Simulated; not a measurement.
# K2La2Ti2O8, PBE: a self-consistent calculation at fixed positions

Program: an electronic-structure code (development build), plane waves with its own PAW datasets. The cell is disordered. It was generated, and needn't be a real material.

## Input

Lengths are in Å, energies in eV and positions fractional. Keys for the starting density, mixing and convergence are left out.

```yaml
crystal:
  lattice:
    - [5.333786, -0.97976, 0.4031]
    - [0.445785, 6.316718, -0.96753]
    - [0.852409, -0.292574, 6.599239]
  atoms:
    - { symbol: K, position: [0.254845, 0.211194, 0.641498] }
    - { symbol: K, position: [0.687388, 0.736199, 0.819293] }
    - { symbol: La, position: [0.115629, 0.785762, 0.117846] }
    - { symbol: La, position: [0.723083, 0.3292, 0.06105] }
    - { symbol: Ti, position: [0.586013, 0.767495, 0.39262] }
    - { symbol: Ti, position: [0.010769, 0.449279, 0.401124] }
    - { symbol: O, position: [0.077373, 0.107458, 0.985504] }
    - { symbol: O, position: [0.906071, 0.963975, 0.517168] }
    - { symbol: O, position: [0.295038, 0.863627, 0.750955] }
    - { symbol: O, position: [0.362962, 0.531749, 0.201846] }
    - { symbol: O, position: [0.721187, 0.162069, 0.619405] }
    - { symbol: O, position: [0.863505, 0.393036, 0.707855] }
    - { symbol: O, position: [0.504254, 0.062966, 0.829103] }
    - { symbol: O, position: [0.253972, 0.284203, 0.116489] }
kpoints:
  mp_grid: { grid: [4, 3, 3], shift: [0.0, 0.5, 0.5] }
magnetization:
  spin_polarized: false
scf:
  occupations: { method: fermi_dirac }
  lower_state_search: "off"
hamiltonian:
  pseudopotentials: { kind: paw }
  xc: pbe
basis:
  ecutwfc: 420
```

## Result

- Free energy: -25102.5157 eV per cell, -1793.0368 eV per atom (its zero depends on the PAW datasets)
- Energy extrapolated to zero smearing: -25102.3569 eV per cell
- Valence electrons: 112
- k-points at the start of the run: 19
- Spin: not polarised

Electrons near each atom are the smooth valence density's integral over a sphere (radii in Å: K 1.40, La 1.40, Ti 1.40, O 0.95). The spheres may overlap, only waves up to 11 Å⁻¹ are summed, and the values aren't ionic charges.

| Atom | Electrons |
|---|---|
| K 1 | 8.05 |
| K 2 | 8.04 |
| La 3 | 8.32 |
| La 4 | 8.37 |
| Ti 5 | 10.67 |
| Ti 6 | 10.87 |
| O 7 | 5.60 |
| O 8 | 5.50 |
| O 9 | 5.48 |
| O 10 | 5.70 |
| O 11 | 5.46 |
| O 12 | 5.63 |
| O 13 | 5.52 |
| O 14 | 5.57 |

Long-wave Fourier components of the smooth valence density, as its integral over the cell times exp(-iG·r), in electrons:

| h k l | d, Å | Re | Im |
|---|---|---|---|
| 0 0 1 | 6.428 | -1.13 | 3.17 |
| 0 1 0 | 6.273 | 0.93 | -4.56 |
| 1 0 0 | 5.301 | 4.27 | 1.70 |
| 0 1 -1 | 4.910 | -5.97 | -21.8 |
| 1 0 1 | 4.532 | -11.1 | -13.7 |
| 1 -1 0 | 4.232 | -1.91 | 7.22 |
| 0 1 1 | 4.162 | 8.34 | 13.9 |
| 1 -1 1 | 4.055 | 12.6 | -20.2 |
| 1 1 0 | 3.888 | -8.73 | -12.4 |
| 1 0 -1 | 3.756 | 3.96 | -4.40 |
| 1 1 1 | 3.383 | 18.3 | -4.08 |
| 1 1 -1 | 3.273 | 2.46 | 4.87 |
| 0 0 2 | 3.214 | -2.14 | -4.42 |
| 1 -1 -1 | 3.174 | -5.47 | -6.21 |

This state isn't known to be the ground state.
